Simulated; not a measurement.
# SbC6N6, r2SCAN: a self-consistent calculation at fixed positions

Program: an electronic-structure code (development build), plane waves with its own PAW datasets. The system is an isolated atom, molecule or cluster in a periodic box.

## Input

Lengths are in Å, energies in eV and positions fractional. Keys for the starting density, mixing and convergence are left out.

```yaml
crystal:
  lattice:
    - [14.114871, 0.0, 0.0]
    - [0.0, 14.114871, 0.0]
    - [0.0, 0.0, 14.114871]
  atoms:
    - { symbol: Sb, position: [0.5, 0.5, 0.5] }
    - { symbol: C, position: [0.64142189, 0.5, 0.5] }
    - { symbol: "N", position: [0.72360472, 0.5, 0.5] }
    - { symbol: C, position: [0.5, 0.64142189, 0.5] }
    - { symbol: "N", position: [0.5, 0.72360472, 0.5] }
    - { symbol: C, position: [0.35857811, 0.5, 0.5] }
    - { symbol: "N", position: [0.27639528, 0.5, 0.5] }
    - { symbol: C, position: [0.5, 0.35857811, 0.5] }
    - { symbol: "N", position: [0.5, 0.27639528, 0.5] }
    - { symbol: C, position: [0.5, 0.5, 0.64142189] }
    - { symbol: "N", position: [0.5, 0.5, 0.72360472] }
    - { symbol: C, position: [0.5, 0.5, 0.35857811] }
    - { symbol: "N", position: [0.5, 0.5, 0.27639528] }
kpoints:
  mp_grid: { grid: [1, 1, 1], shift: [0.0, 0.0, 0.0] }
magnetization:
  spin_polarized: false
scf:
  occupations: { method: fermi_dirac }
  lower_state_search: "off"
hamiltonian:
  pseudopotentials: { kind: paw }
  xc: r2scan
basis:
  ecutwfc: 500
```

## Result

- Free energy: -10301.0186 eV per cell, -792.3860 eV per atom (its zero depends on the PAW datasets)
- Energy extrapolated to zero smearing: -10300.8857 eV per cell
- Valence electrons: 69
- k-points at the start of the run: 1
- Spin: not polarised

Electrons near each atom are the smooth valence density's integral over a sphere (radii in Å: Sb 1.40, C 1.06, N 1.02). The spheres may overlap, only waves up to 11 Å⁻¹ are summed, and the values aren't ionic charges.

| Atom | Electrons |
|---|---|
| Sb 1 | 14.25 |
| C 2 | 4.76 |
| N 3 | 5.17 |
| C 4 | 4.76 |
| N 5 | 5.17 |
| C 6 | 4.76 |
| N 7 | 5.17 |
| C 8 | 4.76 |
| N 9 | 5.17 |
| C 10 | 4.76 |
| N 11 | 5.17 |
| C 12 | 4.76 |
| N 13 | 5.17 |

Long-wave Fourier components of the smooth valence density, as its integral over the cell times exp(-iG·r), in electrons:

| h k l | d, Å | Re | Im |
|---|---|---|---|
| 0 0 1 | 14.115 | -56.0 | 0.00 |
| 0 1 0 | 14.115 | -56.0 | 0.00 |
| 1 0 0 | 14.115 | -56.0 | 0.00 |
| 0 1 1 | 9.981 | 43.6 | 0.00 |
| 0 1 -1 | 9.981 | 43.6 | 0.00 |
| 1 0 1 | 9.981 | 43.6 | 0.00 |
| 1 0 -1 | 9.981 | 43.6 | 0.00 |
| 1 1 0 | 9.981 | 43.6 | 0.00 |
| 1 -1 0 | 9.981 | 43.6 | 0.00 |
| 1 1 1 | 8.149 | -31.8 | 0.00 |
| 1 1 -1 | 8.149 | -31.8 | 0.00 |
| 1 -1 1 | 8.149 | -31.8 | 0.00 |
| 1 -1 -1 | 8.149 | -31.8 | 0.00 |
| 0 0 2 | 7.057 | 35.7 | 0.00 |

This state isn't known to be the ground state.
